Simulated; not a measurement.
# Co4Rh4As4, PBE: a self-consistent calculation at fixed positions

Program: an electronic-structure code (development build), plane waves with its own PAW datasets. The cell is disordered. It was generated, and needn't be a real material.

## Input

Lengths are in Å, energies in eV and positions fractional. Keys for the starting density, mixing and convergence are left out.

```yaml
crystal:
  lattice:
    - [5.580886, -0.691818, -0.15396]
    - [0.522256, 5.1461, 0.211878]
    - [-0.212059, -1.162678, 5.940242]
  atoms:
    - { symbol: Co, position: [0.132779, 0.950124, 0.909211] }
    - { symbol: Co, position: [0.639098, 0.947495, 0.992458] }
    - { symbol: Co, position: [0.795047, 0.295241, 0.821585] }
    - { symbol: Co, position: [0.96052, 0.272206, 0.190293] }
    - { symbol: Rh, position: [0.12667, 0.648872, 0.469126] }
    - { symbol: Rh, position: [0.505727, 0.940193, 0.603885] }
    - { symbol: Rh, position: [0.115105, 0.176731, 0.567189] }
    - { symbol: Rh, position: [0.577181, 0.527636, 0.136729] }
    - { symbol: As, position: [0.81416, 0.902869, 0.334421] }
    - { symbol: As, position: [0.69276, 0.511367, 0.523727] }
    - { symbol: As, position: [0.384943, 0.555017, 0.776214] }
    - { symbol: As, position: [0.405872, 0.15375, 0.278083] }
kpoints:
  mp_grid: { grid: [3, 4, 3], shift: [0.0, 0.0, 0.0] }
magnetization:
  spin_polarized: false
scf:
  occupations: { method: tetrahedron }
  lower_state_search: "off"
hamiltonian:
  pseudopotentials: { kind: paw }
  xc: pbe
basis:
  ecutwfc: 420
```

## Result

- Free energy: -65536.3624 eV per cell, -5461.3635 eV per atom (its zero depends on the PAW datasets)
- Valence electrons: 196
- k-points at the start of the run: 19
- Spin: not polarised

Electrons near each atom are the smooth valence density's integral over a sphere (radii in Å: Co 1.39, Rh 1.40, As 1.40). The spheres may overlap, only waves up to 11 Å⁻¹ are summed, and the values aren't ionic charges.

| Atom | Electrons |
|---|---|
| Co 1 | 16.41 |
| Co 2 | 17.03 |
| Co 3 | 16.88 |
| Co 4 | 16.90 |
| Rh 5 | 16.50 |
| Rh 6 | 16.70 |
| Rh 7 | 16.65 |
| Rh 8 | 16.62 |
| As 9 | 14.68 |
| As 10 | 14.58 |
| As 11 | 14.53 |
| As 12 | 14.45 |

Long-wave Fourier components of the smooth valence density, as its integral over the cell times exp(-iG·r), in electrons:

| h k l | d, Å | Re | Im |
|---|---|---|---|
| 0 0 1 | 5.979 | -9.19 | 0.24 |
| 1 0 0 | 5.619 | -6.77 | 14.5 |
| 0 1 0 | 5.113 | 12.5 | -11.5 |
| 0 1 -1 | 4.223 | 16.1 | -6.51 |
| 1 0 -1 | 4.183 | -18.7 | 18.8 |
| 1 0 1 | 4.011 | 3.71 | 8.25 |
| 1 -1 0 | 3.838 | 0.96 | 11.7 |
| 1 1 0 | 3.727 | 11.0 | -23.8 |
| 0 1 1 | 3.618 | 4.96 | -6.87 |
| 1 1 -1 | 3.385 | 9.27 | -25.6 |
| 1 -1 1 | 3.367 | -2.39 | -6.38 |
| 1 -1 -1 | 3.108 | 4.21 | 22.2 |
| 0 0 2 | 2.990 | 4.82 | 1.45 |
| 1 1 1 | 2.980 | 29.9 | 16.0 |

This state isn't known to be the ground state.
